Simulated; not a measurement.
# In, a composed functional: a self-consistent calculation at fixed positions

Program: an electronic-structure code (development build), plane waves with its own PAW datasets. The system is an isolated atom, molecule or cluster in a periodic box.

## Input

Lengths are in Å, energies in eV and positions fractional. Keys for the starting density, mixing and convergence are left out.

```yaml
crystal:
  lattice:
    - [8.071599, 0.0, 0.0]
    - [0.0, 8.071599, 0.0]
    - [0.0, 0.0, 8.071599]
  atoms:
    - { symbol: In, position: [0.5, 0.5, 0.5], spin: 1.0 }
kpoints:
  mp_grid: { grid: [1, 1, 1], shift: [0, 0, 0] }
magnetization:
  spin_polarized: true
scf:
  occupations: { method: fermi_dirac, width: 0.0657 }
hamiltonian:
  pseudopotentials: { kind: paw }
  xc:
    exchange: pbe
    correlation: pbe
    exx: { coeff: 0.139, omega: 0.327 }
basis:
  ecutwfc: 420
```

## Result

- Free energy: -5597.6229 eV per cell, -5597.6229 eV per atom (its zero depends on the PAW datasets)
- Valence electrons: 13
- Spin: collinear
- Total spin moment of the cell: about 1.0 μB

Electrons near each atom are the smooth valence density's integral over a sphere (radii in Å: In 1.40). The spheres may overlap, only waves up to 11 Å⁻¹ are summed, and the values aren't ionic charges. The spin moments are the program's own, from other spheres that don't overlap.

| Atom | Electrons | Spin moment, μB |
|---|---|---|
| In 1 | 11.23 | 0.97 |

Long-wave Fourier components of the smooth valence density, as its integral over the cell times exp(-iG·r), in electrons:

| h k l | d, Å | Re | Im |
|---|---|---|---|
| 0 0 1 | 8.072 | -11.8 | 0.00 |
| 0 1 0 | 8.072 | -11.8 | 0.00 |
| 1 0 0 | 8.072 | -11.8 | 0.00 |
| 0 1 1 | 5.707 | 10.6 | 0.00 |
| 0 1 -1 | 5.707 | 11.0 | 0.00 |
| 1 0 1 | 5.707 | 10.6 | 0.00 |
| 1 0 -1 | 5.707 | 11.0 | 0.00 |
| 1 1 0 | 5.707 | 10.6 | 0.00 |
| 1 -1 0 | 5.707 | 11.0 | 0.00 |
| 1 1 1 | 4.660 | -9.59 | 0.00 |
| 1 1 -1 | 4.660 | -10.1 | 0.00 |
| 1 -1 1 | 4.660 | -10.1 | 0.00 |
| 1 -1 -1 | 4.660 | -10.1 | 0.00 |
| 0 0 2 | 4.036 | 9.28 | 0.00 |

This state isn't known to be the ground state.
